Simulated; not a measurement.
# VPd3, r2SCAN: a self-consistent calculation at fixed positions

Program: an electronic-structure code (development build), plane waves with its own PAW datasets. The cell is a known structure type with other elements put in, at an estimated volume. It was generated, and needn't be a real material.

## Input

Lengths are in Å, energies in eV and positions fractional. Keys for the starting density, mixing and convergence are left out.

```yaml
crystal:
  lattice:
    - [3.770342, 0.0, 0.0]
    - [0.0, 3.770342, 0.0]
    - [0.0, 0.0, 3.770342]
  atoms:
    - { symbol: V, position: [0.0, 0.0, 0.0] }
    - { symbol: Pd, position: [0.0, 0.5, 0.5] }
    - { symbol: Pd, position: [0.5, 0.0, 0.5] }
    - { symbol: Pd, position: [0.5, 0.5, 0.0] }
kpoints:
  mp_grid: { grid: [5, 5, 5], shift: [0.0, 0.0, 0.0] }
magnetization:
  spin_polarized: false
scf:
  occupations: { method: gaussian, width: 0.0818 }
  lower_state_search: "off"
hamiltonian:
  pseudopotentials: { kind: paw }
  xc: r2scan
basis:
  ecutwfc: 500
```

## Result

- Free energy: -23874.8167 eV per cell, -5968.7042 eV per atom (its zero depends on the PAW datasets)
- Energy extrapolated to zero smearing: -23874.8024 eV per cell
- Valence electrons: 67
- k-points at the start of the run: 10
- Spin: not polarised

Electrons near each atom are the smooth valence density's integral over a sphere (radii in Å: V 1.40, Pd 1.40). The spheres may overlap, only waves up to 11 Å⁻¹ are summed, and the values aren't ionic charges.

| Atom | Electrons |
|---|---|
| V 1 | 12.27 |
| Pd 2 | 17.68 |
| Pd 3 | 17.68 |
| Pd 4 | 17.68 |

Long-wave Fourier components of the smooth valence density, as the integral over the cell of the density times exp(-iG·r), in electrons:

| h k l | d, Å | Re | Im |
|---|---|---|---|
| 0 0 1 | 3.770 | -3.99 | 0.00 |
| 0 1 0 | 3.770 | -3.99 | 0.00 |
| 1 0 0 | 3.770 | -3.99 | 0.00 |
| 0 1 1 | 2.666 | -2.97 | 0.00 |
| 0 1 -1 | 2.666 | -2.97 | 0.00 |
| 1 0 1 | 2.666 | -2.97 | 0.00 |
| 1 0 -1 | 2.666 | -2.97 | 0.00 |
| 1 1 0 | 2.666 | -2.97 | 0.00 |
| 1 -1 0 | 2.666 | -2.97 | 0.00 |
| 1 1 1 | 2.177 | 31.2 | 0.00 |
| 1 1 -1 | 2.177 | 31.2 | 0.00 |
| 1 -1 1 | 2.177 | 31.2 | 0.00 |
| 1 -1 -1 | 2.177 | 31.2 | 0.00 |
| 0 0 2 | 1.885 | 25.4 | 0.00 |

This state isn't known to be the ground state.
